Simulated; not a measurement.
# F, LDA: a self-consistent calculation at fixed positions

Program: an electronic-structure code (development build), plane waves with its own PAW datasets. The system is an isolated atom, molecule or cluster in a periodic box.

## Input

Lengths are in Å, energies in eV and positions fractional. Keys for the starting density, mixing and convergence are left out.

```yaml
crystal:
  lattice:
    - [8.010938, 0.0, 0.0]
    - [0.0, 8.010938, 0.0]
    - [0.0, 0.0, 8.010938]
  atoms:
    - { symbol: F, position: [0.5, 0.5, 0.5], spin: 1.0 }
kpoints:
  mp_grid: { grid: [1, 1, 1], shift: [0.0, 0.0, 0.0] }
magnetization:
  spin_polarized: true
scf:
  occupations: { method: gaussian, width: 0.0617 }
hamiltonian:
  pseudopotentials: { kind: paw }
  xc: lda
basis:
  ecutwfc: 420
```

## Result

- Free energy: -789.0322 eV per cell, -789.0322 eV per atom (its zero depends on the PAW datasets)
- Energy extrapolated to zero smearing: -789.0084 eV per cell
- Valence electrons: 7
- k-points at the start of the run: 1
- Spin: collinear
- Total spin moment of the cell: about 1.0 μB

Electrons near each atom are the smooth valence density's integral over a sphere (radii in Å: F 0.96). The spheres may overlap, only waves up to 11 Å⁻¹ are summed, and the values aren't ionic charges. The spin moments are the program's own, from other spheres that don't overlap.

| Atom | Electrons | Spin moment, μB |
|---|---|---|
| F 1 | 6.23 | 1.00 |

Long-wave Fourier components of the smooth valence density, as its integral over the cell times exp(-iG·r), in electrons:

| h k l | d, Å | Re | Im |
|---|---|---|---|
| 0 0 1 | 8.011 | -6.70 | 0.00 |
| 0 1 0 | 8.011 | -6.70 | 0.00 |
| 1 0 0 | 8.011 | -6.70 | 0.00 |
| 0 1 1 | 5.665 | 6.43 | 0.00 |
| 0 1 -1 | 5.665 | 6.43 | 0.00 |
| 1 0 1 | 5.665 | 6.43 | 0.00 |
| 1 0 -1 | 5.665 | 6.43 | 0.00 |
| 1 1 0 | 5.665 | 6.43 | 0.00 |
| 1 -1 0 | 5.665 | 6.43 | 0.00 |
| 1 1 1 | 4.625 | -6.17 | 0.00 |
| 1 1 -1 | 4.625 | -6.17 | 0.00 |
| 1 -1 1 | 4.625 | -6.17 | 0.00 |
| 1 -1 -1 | 4.625 | -6.17 | 0.00 |
| 0 0 2 | 4.005 | 5.92 | 0.00 |

This state isn't known to be the ground state.
